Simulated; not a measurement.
# Li2O4Dy2, PBE +U: a self-consistent calculation at fixed positions

Program: an electronic-structure code (development build), plane waves with its own PAW datasets. The cell is a known structure type with other elements put in, at an estimated volume. It was generated, and needn't be a real material.

## Input

Lengths are in Å, energies in eV and positions fractional. Keys for the starting density, mixing and convergence are left out.

```yaml
crystal:
  lattice:
    - [2.97142205, 0.0, 0.0]
    - [-1.48571053, 2.57332841, 0.0]
    - [-2.97142105, 1.71555228, 11.04321982]
  atoms:
    - { symbol: Li, position: [0.0, 0.0, 0.0] }
    - { symbol: Li, position: [0.0, 0.0, 0.5] }
    - { symbol: O, position: [0.223, 0.777, 0.3345] }
    - { symbol: O, position: [0.223, 0.777, 0.8345] }
    - { symbol: O, position: [0.777, 0.223, 0.1655] }
    - { symbol: O, position: [0.777, 0.223, 0.6655] }
    - { symbol: Dy, position: [0.5, 0.5, 0.25], spin: 5.0 }
    - { symbol: Dy, position: [0.5, 0.5, 0.75], spin: -5.0 }
kpoints:
  mp_grid: { grid: [7, 7, 2], shift: [0.5, 0.5, 0.0] }
magnetization:
  spin_polarized: true
scf:
  occupations: { method: fermi_dirac }
hamiltonian:
  pseudopotentials: { kind: paw }
  xc: pbe
  hubbard:
    projectors: all-electron-ortho-atomic
    sites: [{ species: Dy, l: f, u_eff: 5.73 }]
basis:
  ecutwfc: 420
```

## Result

- Free energy: -23888.0469 eV per cell, -2986.0059 eV per atom (its zero depends on the PAW datasets)
- Energy extrapolated to zero smearing: -23888.0469 eV per cell
- Valence electrons: 70
- k-points at the start of the run: 32
- Spin: collinear
- Total spin moment of the cell: about 0.0 μB

Electrons near each atom are the smooth valence density's integral over a sphere (radii in Å: Li 1.40, O 0.95, Dy 1.40). The spheres may overlap, only waves up to 11 Å⁻¹ are summed, and the values aren't ionic charges. The spin moments are the program's own, from other spheres that don't overlap.

| Atom | Electrons | Spin moment, μB |
|---|---|---|
| Li 1 | 2.52 | 0.00 |
| Li 2 | 2.52 | 0.00 |
| O 3 | 6.00 | 0.01 |
| O 4 | 6.00 | -0.01 |
| O 5 | 6.00 | 0.01 |
| O 6 | 6.00 | -0.01 |
| Dy 7 | 19.75 | 4.75 |
| Dy 8 | 19.75 | -4.75 |

Long-wave Fourier components of the smooth valence density, as the integral over the cell of the density times exp(-iG·r), in electrons:

| h k l | d, Å | Re | Im |
|---|---|---|---|
| 0 0 2 | 5.522 | -40.2 | 0.00 |
| 0 0 4 | 2.761 | 18.0 | 0.00 |
| 0 1 0 | 2.543 | -16.0 | 0.00 |
| 1 0 0 | 2.543 | -16.0 | 0.00 |
| 1 -1 -2 | 2.543 | -16.0 | 0.00 |
| 1 0 -2 | 2.457 | 10.0 | 0.00 |
| 1 -1 0 | 2.457 | 10.1 | 0.00 |
| 0 1 2 | 2.457 | 10.0 | 0.00 |
| 1 -1 -4 | 2.186 | 33.0 | 0.00 |
| 0 1 -2 | 2.186 | 33.0 | 0.00 |
| 1 0 2 | 2.186 | 33.0 | 0.00 |
| 1 0 -4 | 2.032 | -4.97 | 0.00 |
| 1 -1 2 | 2.032 | -5.04 | 0.00 |
| 0 1 4 | 2.032 | -4.97 | 0.00 |

This state isn't known to be the ground state. An open f shell has many self-consistent states, and a run often ends in a higher one.
